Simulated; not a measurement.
# Er2Si6Mo2, PBE: a self-consistent calculation at fixed positions

Program: an electronic-structure code (development build), plane waves with its own PAW datasets. The cell is disordered. It was generated, and needn't be a real material.

## Input

Lengths are in Å, energies in eV and positions fractional. Keys for the starting density, mixing and convergence are left out.

```yaml
crystal:
  lattice:
    - [4.824178, 0.217366, 0.575415]
    - [1.93675, 6.44035, -0.193375]
    - [-0.660442, 0.119712, 5.52314]
  atoms:
    - { symbol: Er, position: [0.125345, 0.219598, 0.112399] }
    - { symbol: Er, position: [0.135162, 0.706137, 0.485904] }
    - { symbol: Si, position: [0.611976, 0.318085, 0.850834] }
    - { symbol: Si, position: [0.715919, 0.526355, 0.578004] }
    - { symbol: Mo, position: [0.523479, 0.711737, 0.057756] }
    - { symbol: Mo, position: [0.527365, 0.945935, 0.655762] }
    - { symbol: Si, position: [0.177702, 0.317219, 0.644651] }
    - { symbol: Si, position: [0.554935, 0.375253, 0.25984] }
    - { symbol: Si, position: [0.724197, 0.014703, 0.060384] }
    - { symbol: Si, position: [0.877214, 0.13451, 0.529549] }
kpoints:
  mp_grid: { grid: [4, 3, 3], shift: [0.5, 0.5, 0.0] }
magnetization:
  spin_polarized: false
scf:
  occupations: { method: fermi_dirac }
  lower_state_search: "off"
hamiltonian:
  pseudopotentials: { kind: paw }
  xc: pbe
basis:
  ecutwfc: 420
```

## Result

- Free energy: -37895.7840 eV per cell, -3789.5784 eV per atom (its zero depends on the PAW datasets)
- Energy extrapolated to zero smearing: -37895.2647 eV per cell
- Valence electrons: 96
- k-points at the start of the run: 18
- Spin: not polarised

Electrons near each atom are the smooth valence density's integral over a sphere (radii in Å: Er 1.40, Si 1.40, Mo 1.40). The spheres may overlap, only waves up to 11 Å⁻¹ are summed, and the values aren't ionic charges.

| Atom | Electrons |
|---|---|
| Er 1 | 20.33 |
| Er 2 | 20.27 |
| Si 3 | 4.11 |
| Si 4 | 3.95 |
| Mo 5 | 12.51 |
| Mo 6 | 12.73 |
| Si 7 | 3.89 |
| Si 8 | 4.03 |
| Si 9 | 3.66 |
| Si 10 | 3.92 |

Long-wave Fourier components of the smooth valence density, as its integral over the cell times exp(-iG·r), in electrons:

| h k l | d, Å | Re | Im |
|---|---|---|---|
| 0 1 0 | 6.357 | 4.34 | 5.70 |
| 0 0 1 | 5.558 | -2.94 | -6.12 |
| 1 0 0 | 4.599 | 1.34 | -16.4 |
| 1 1 0 | 4.482 | -5.69 | -10.3 |
| 0 1 -1 | 4.280 | 9.57 | -27.0 |
| 0 1 1 | 4.094 | -5.13 | -15.3 |
| 1 0 1 | 3.570 | -16.3 | -7.05 |
| 1 1 -1 | 3.518 | -1.99 | -23.8 |
| 1 0 -1 | 3.517 | 1.38 | 15.4 |
| 1 1 1 | 3.461 | -17.5 | -31.1 |
| 1 -1 0 | 3.257 | -4.05 | 13.7 |
| 0 2 0 | 3.178 | -27.1 | -10.9 |
| 1 2 0 | 3.135 | -26.6 | 9.15 |
| 1 -1 1 | 2.852 | 30.4 | 3.30 |

This state isn't known to be the ground state.
